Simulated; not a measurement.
# W, r2SCAN: a self-consistent calculation at fixed positions

Program: an electronic-structure code (development build), plane waves with its own PAW datasets. The system is an isolated atom, molecule or cluster in a periodic box.

## Input

Lengths are in Å, energies in eV and positions fractional. Keys for the starting density, mixing and convergence are left out.

```yaml
crystal:
  lattice:
    - [8.191715, 0.0, 0.0]
    - [0.0, 7.789491, 0.0]
    - [0.0, 0.0, 7.76038]
  atoms:
    - { symbol: W, position: [0.5, 0.5, 0.5], spin: 4.0 }
kpoints:
  mp_grid: { grid: [1, 1, 1], shift: [0.0, 0.0, 0.0] }
magnetization:
  spin_polarized: true
scf:
  occupations: { method: fermi_dirac }
hamiltonian:
  pseudopotentials: { kind: paw }
  xc: r2scan
basis:
  ecutwfc: 500
```

## Result

- Free energy: -10389.3656 eV per cell, -10389.3656 eV per atom (its zero depends on the PAW datasets)
- Energy extrapolated to zero smearing: -10389.3656 eV per cell
- Valence electrons: 14
- k-points at the start of the run: 1
- Spin: collinear
- Total spin moment of the cell: about 6.0 μB

Electrons near each atom are the smooth valence density's integral over a sphere (radii in Å: W 1.40). The spheres may overlap, only waves up to 11 Å⁻¹ are summed, and the values aren't ionic charges. The spin moments are the program's own, from other spheres that don't overlap.

| Atom | Electrons | Spin moment, μB |
|---|---|---|
| W 1 | 12.08 | 5.97 |

Long-wave Fourier components of the smooth valence density, as its integral over the cell times exp(-iG·r), in electrons:

| h k l | d, Å | Re | Im |
|---|---|---|---|
| 1 0 0 | 8.192 | -12.7 | 0.00 |
| 0 1 0 | 7.790 | -12.5 | 0.00 |
| 0 0 1 | 7.760 | -12.5 | 0.00 |
| 1 1 0 | 5.645 | 11.4 | 0.00 |
| 1 -1 0 | 5.645 | 11.4 | 0.00 |
| 1 0 1 | 5.634 | 11.4 | 0.00 |
| 1 0 -1 | 5.634 | 11.4 | 0.00 |
| 0 1 1 | 5.498 | 11.3 | 0.00 |
| 0 1 -1 | 5.498 | 11.3 | 0.00 |
| 1 1 1 | 4.565 | -10.4 | 0.00 |
| 1 1 -1 | 4.565 | -10.4 | 0.00 |
| 1 -1 1 | 4.565 | -10.4 | 0.00 |
| 1 -1 -1 | 4.565 | -10.4 | 0.00 |
| 2 0 0 | 4.096 | 9.74 | 0.00 |

This state isn't known to be the ground state.
